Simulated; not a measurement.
# Si2NdNi2, PBE +U: a self-consistent calculation at fixed positions

Program: an electronic-structure code (development build), plane waves with its own PAW datasets. The cell matches entry 1526937 of the Crystallography Open Database, at 0.977 times its volume per atom.

## Input

Lengths are in Å, energies in eV and positions fractional. Keys for the starting density, mixing and convergence are left out.

```yaml
crystal:
  lattice:
    - [-1.9984514, 1.9984514, 4.76443117]
    - [1.9984514, -1.9984514, 4.76443117]
    - [1.9984514, 1.9984514, -4.76443117]
  atoms:
    - { symbol: Si, position: [0.372, 0.372, 0.0], spin: 0.0 }
    - { symbol: Si, position: [0.628, 0.628, 0.0], spin: 0.0 }
    - { symbol: Nd, position: [0.0, 0.0, 0.0], spin: 3.0 }
    - { symbol: Ni, position: [0.25, 0.75, 0.5], spin: 2.0 }
    - { symbol: Ni, position: [0.75, 0.25, 0.5], spin: 2.0 }
kpoints:
  mp_grid: { grid: [5, 5, 6], shift: [0.0, 0.0, 0.5] }
magnetization:
  spin_polarized: true
scf:
  occupations: { method: gaussian, width: 0.0889 }
hamiltonian:
  pseudopotentials: { kind: paw }
  xc: pbe
  hubbard:
    projectors: all-electron-ortho-atomic
    sites:
      - { species: Nd, l: f, u_eff: 5.9 }
      - { species: Ni, l: d, u_eff: 3.77 }
basis:
  ecutwfc: 420
```

## Result

- Free energy: -20281.7039 eV per cell, -4056.3408 eV per atom (its zero depends on the PAW datasets)
- Energy extrapolated to zero smearing: -20281.6974 eV per cell
- Valence electrons: 58
- k-points at the start of the run: 75 (the crystal's symmetry wasn't imposed)
- Spin: collinear
- Total spin moment of the cell: about 3.2 μB

Electrons near each atom are the smooth valence density's integral over a sphere (radii in Å: Si 1.40, Nd 1.40, Ni 1.38). The spheres may overlap, only waves up to 11 Å⁻¹ are summed, and the values aren't ionic charges. The spin moments are the program's own, from other spheres that don't overlap.

| Atom | Electrons | Spin moment, μB |
|---|---|---|
| Si 1 | 3.71 | 0.00 |
| Si 2 | 3.71 | 0.00 |
| Nd 3 | 11.55 | 3.02 |
| Ni 4 | 18.03 | 0.05 |
| Ni 5 | 18.03 | 0.05 |

Long-wave Fourier components of the smooth valence density, as its integral over the cell times exp(-iG·r), in electrons:

| h k l | d, Å | Re | Im |
|---|---|---|---|
| 1 1 -1 | 4.764 | -22.2 | 0.00 |
| 0 1 0 | 3.686 | 5.74 | 0.00 |
| 0 1 -1 | 3.686 | 5.74 | 0.00 |
| 1 0 0 | 3.686 | 5.74 | 0.00 |
| 1 0 -1 | 3.686 | 5.74 | 0.00 |
| 0 0 1 | 2.826 | -18.9 | 0.00 |
| 1 -1 0 | 2.826 | -18.9 | 0.00 |
| 1 2 -2 | 2.487 | 5.68 | 0.00 |
| 1 2 -1 | 2.487 | 5.68 | 0.00 |
| 2 1 -1 | 2.487 | 5.68 | 0.00 |
| 2 1 -2 | 2.487 | 5.68 | 0.00 |
| 0 2 -1 | 2.431 | 29.0 | 0.00 |
| 1 1 0 | 2.431 | 29.0 | 0.00 |
| 1 1 -2 | 2.431 | 29.0 | 0.00 |

This state isn't known to be the ground state. An open f shell has many self-consistent states, and a run often ends in a higher one.
